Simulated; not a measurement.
# Se5Cu2O9, r2SCAN: a self-consistent calculation at fixed positions

Program: an electronic-structure code (development build), plane waves with its own PAW datasets. The cell is a crystal's, with a point defect. It was generated, and needn't be a real material.

## Input

Lengths are in Å, energies in eV and positions fractional. Keys for the starting density, mixing and convergence are left out.

```yaml
crystal:
  lattice:
    - [0.031236, 5.06578, -0.039572]
    - [6.182431, -2.493164, 0.084061]
    - [2.912955, 0.079394, -7.910429]
  atoms:
    - { symbol: Se, position: [0.175166, 0.257306, 0.169121] }
    - { symbol: Se, position: [0.897229, 0.729337, 0.335414] }
    - { symbol: Se, position: [0.812356, 0.72265, 0.826109] }
    - { symbol: Se, position: [0.068627, 0.270548, 0.68017] }
    - { symbol: Cu, position: [0.512865, 0.01915, 0.502582] }
    - { symbol: Cu, position: [0.467079, 0.981534, 0.997439] }
    - { symbol: O, position: [0.848175, 0.00375, 0.258566] }
    - { symbol: O, position: [0.11548, 0.014373, 0.744296] }
    - { symbol: O, position: [0.421369, 0.279949, 0.356203] }
    - { symbol: O, position: [0.106831, 0.728185, 0.172901] }
    - { symbol: O, position: [0.583174, 0.759613, 0.673837] }
    - { symbol: O, position: [0.873366, 0.289548, 0.827252] }
    - { symbol: O, position: [0.403109, 0.286952, 0.989349] }
    - { symbol: O, position: [0.213588, 0.767235, 0.480969] }
    - { symbol: Se, position: [0.567746, 0.70088, 0.001628] }
    - { symbol: O, position: [0.829153, 0.249139, 0.501275] }
kpoints:
  mp_grid: { grid: [4, 3, 3], shift: [0.5, 0.5, 0.5] }
magnetization:
  spin_polarized: false
scf:
  occupations: { method: methfessel_paxton, width: 0.1919 }
  lower_state_search: "off"
hamiltonian:
  pseudopotentials: { kind: paw }
  xc: r2scan
basis:
  ecutwfc: 500
```

## Result

- Free energy: -45748.6292 eV per cell, -2859.2893 eV per atom (its zero depends on the PAW datasets)
- Energy extrapolated to zero smearing: -45748.6311 eV per cell
- Valence electrons: 172
- k-points at the start of the run: 18
- Spin: not polarised

Electrons near each atom are the smooth valence density's integral over a sphere (radii in Å: Se 1.40, Cu 1.40, O 0.95). The spheres may overlap, only waves up to 11 Å⁻¹ are summed, and the values aren't ionic charges.

| Atom | Electrons |
|---|---|
| Se 1 | 15.49 |
| Se 2 | 15.56 |
| Se 3 | 16.42 |
| Se 4 | 16.28 |
| Cu 5 | 19.21 |
| Cu 6 | 18.57 |
| O 7 | 5.70 |
| O 8 | 5.78 |
| O 9 | 5.47 |
| O 10 | 5.70 |
| O 11 | 5.67 |
| O 12 | 5.76 |
| O 13 | 5.62 |
| O 14 | 5.54 |
| Se 15 | 16.20 |
| O 16 | 5.63 |

Long-wave Fourier components of the smooth valence density, as its integral over the cell times exp(-iG·r), in electrons:

| h k l | d, Å | Re | Im |
|---|---|---|---|
| 0 0 1 | 7.939 | 7.98 | 1.72 |
| 0 1 0 | 5.838 | 31.0 | 7.47 |
| 0 1 1 | 5.706 | -4.89 | 11.0 |
| 1 0 0 | 4.658 | -7.02 | 4.14 |
| 1 -1 0 | 4.636 | 7.01 | 6.50 |
| 1 0 1 | 4.306 | -28.5 | -2.69 |
| 1 -1 -1 | 4.228 | 34.3 | 6.38 |
| 0 1 -1 | 4.093 | -7.90 | 11.0 |
| 0 0 2 | 3.970 | 12.7 | 3.54 |
| 0 1 2 | 3.958 | -1.67 | 4.27 |
| 1 -1 1 | 3.811 | 5.69 | 2.88 |
| 1 0 -1 | 3.780 | -4.08 | -3.17 |
| 1 0 2 | 3.270 | -89.4 | -4.55 |
| 1 -1 -2 | 3.210 | -74.3 | -1.13 |

This state isn't known to be the ground state.
